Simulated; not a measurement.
# Sr2Pd2Sn6, r2SCAN: a self-consistent calculation at fixed positions

Program: an electronic-structure code (development build), plane waves with its own PAW datasets. The cell matches entry 1523463 of the Crystallography Open Database, at 0.968 times its volume per atom.

## Input

Lengths are in Å, energies in eV and positions fractional. Keys for the starting density, mixing and convergence are left out.

```yaml
crystal:
  lattice:
    - [0.0, 0.0, 11.1078738]
    - [4.73790877, 0.0, 0.0]
    - [0.0, 4.73790877, 0.0]
  atoms:
    - { symbol: Sr, position: [0.0, 0.0, 0.0] }
    - { symbol: Sr, position: [0.5, 0.5, 0.5] }
    - { symbol: Pd, position: [0.142, 0.5, 0.5], spin: 1.0 }
    - { symbol: Pd, position: [0.642, 0.0, 0.0], spin: 1.0 }
    - { symbol: Sn, position: [0.245, 0.0, 0.5] }
    - { symbol: Sn, position: [0.745, 0.5, 0.0] }
    - { symbol: Sn, position: [0.245, 0.5, 0.0] }
    - { symbol: Sn, position: [0.745, 0.0, 0.5] }
    - { symbol: Sn, position: [0.409, 0.0, 0.0] }
    - { symbol: Sn, position: [0.909, 0.5, 0.5] }
kpoints:
  mp_grid: { grid: [2, 4, 4], shift: [0.0, 0.0, 0.0] }
magnetization:
  spin_polarized: true
scf:
  occupations: { method: fermi_dirac, width: 0.0367 }
hamiltonian:
  pseudopotentials: { kind: paw }
  xc: r2scan
basis:
  ecutwfc: 500
```

## Result

- Free energy: -57319.6461 eV per cell, -5731.9646 eV per atom (its zero depends on the PAW datasets)
- Energy extrapolated to zero smearing: -57319.6420 eV per cell
- Valence electrons: 140
- k-points at the start of the run: 12
- Spin: collinear, with every site's spin moment under 0.01 μB

Electrons near each atom are the smooth valence density's integral over a sphere (radii in Å: Sr 1.40, Pd 1.40, Sn 1.40). The spheres may overlap, only waves up to 11 Å⁻¹ are summed, and the values aren't ionic charges.

| Atom | Electrons |
|---|---|
| Sr 1 | 8.00 |
| Sr 2 | 8.00 |
| Pd 3 | 17.54 |
| Pd 4 | 17.54 |
| Sn 5 | 12.34 |
| Sn 6 | 12.34 |
| Sn 7 | 12.34 |
| Sn 8 | 12.34 |
| Sn 9 | 12.38 |
| Sn 10 | 12.38 |

Long-wave Fourier components of the smooth valence density, as its integral over the cell times exp(-iG·r), in electrons:

| h k l | d, Å | Re | Im |
|---|---|---|---|
| 2 0 0 | 5.554 | -28.4 | -12.5 |
| 1 0 1 | 4.358 | -23.1 | 11.3 |
| 1 0 -1 | 4.358 | -23.1 | 11.3 |
| 1 1 0 | 4.358 | -23.1 | 11.3 |
| 1 -1 0 | 4.358 | -23.1 | 11.3 |
| 0 1 1 | 3.350 | 17.7 | 0.00 |
| 0 1 -1 | 3.350 | 17.7 | 0.00 |
| 3 0 1 | 2.917 | 31.6 | -5.56 |
| 3 0 -1 | 2.917 | 31.6 | -5.56 |
| 3 1 0 | 2.917 | 31.6 | -5.56 |
| 3 -1 0 | 2.917 | 31.6 | -5.56 |
| 2 1 1 | 2.869 | 41.6 | -5.76 |
| 2 1 -1 | 2.869 | 41.6 | -5.76 |
| 2 -1 1 | 2.869 | 41.6 | -5.76 |

This state isn't known to be the ground state.
